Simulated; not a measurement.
# ZnHGeCa, PBE: a self-consistent calculation at fixed positions

Program: an electronic-structure code (development build), plane waves with its own PAW datasets. The cell is a known structure type with other elements put in, at an estimated volume. It was generated, and needn't be a real material.

## Input

Lengths are in Å, energies in eV and positions fractional. Keys for the starting density, mixing and convergence are left out.

```yaml
crystal:
  lattice:
    - [2.024438, 3.506425, 0.0]
    - [-2.024438, 3.506425, 0.0]
    - [0.0, 0.0, 4.681534]
  atoms:
    - { symbol: Zn, position: [0.6667, 0.6666, 0.5652] }
    - { symbol: H, position: [0.6667, 0.6666, 0.9293] }
    - { symbol: Ge, position: [0.3333, 0.3334, 0.4243] }
    - { symbol: Ca, position: [0.0, 0.0, 0.0] }
kpoints:
  mp_grid: { grid: [5, 5, 4], shift: [0.0, 0.0, 0.0] }
magnetization:
  spin_polarized: false
scf:
  occupations: { method: fermi_dirac }
  lower_state_search: "off"
hamiltonian:
  pseudopotentials: { kind: paw }
  xc: pbe
basis:
  ecutwfc: 420
```

## Result

- Free energy: -9447.9641 eV per cell, -2361.9910 eV per atom (its zero depends on the PAW datasets)
- Energy extrapolated to zero smearing: -9447.9363 eV per cell
- Valence electrons: 37
- k-points at the start of the run: 33
- Spin: not polarised

Electrons near each atom are the smooth valence density's integral over a sphere (radii in Å: Zn 1.40, H 0.66, Ge 1.40, Ca 1.40). The spheres may overlap, only waves up to 11 Å⁻¹ are summed, and the values aren't ionic charges.

| Atom | Electrons |
|---|---|
| Zn 1 | 11.58 |
| H 2 | 0.67 |
| Ge 3 | 13.05 |
| Ca 4 | 8.49 |

Long-wave Fourier components of the smooth valence density, as its integral over the cell times exp(-iG·r), in electrons:

| h k l | d, Å | Re | Im |
|---|---|---|---|
| 0 0 1 | 4.681 | -11.5 | -1.00 |
| 0 1 0 | 3.506 | -3.95 | -0.56 |
| 1 0 0 | 3.506 | -3.94 | -0.56 |
| 1 1 0 | 3.506 | -3.94 | 0.56 |
| 0 1 1 | 2.807 | 6.07 | 1.62 |
| 0 1 -1 | 2.807 | 19.5 | 0.86 |
| 1 1 1 | 2.807 | 19.5 | -0.86 |
| 1 1 -1 | 2.807 | 6.05 | -1.62 |
| 1 0 1 | 2.807 | 6.05 | 1.62 |
| 1 0 -1 | 2.807 | 19.5 | 0.86 |
| 0 0 2 | 2.341 | 14.4 | 1.88 |
| 1 2 0 | 2.024 | 17.9 | 0.00 |
| 1 -1 0 | 2.024 | 17.9 | 0.00 |
| 2 1 0 | 2.024 | 17.9 | 0.00 |

This state isn't known to be the ground state.
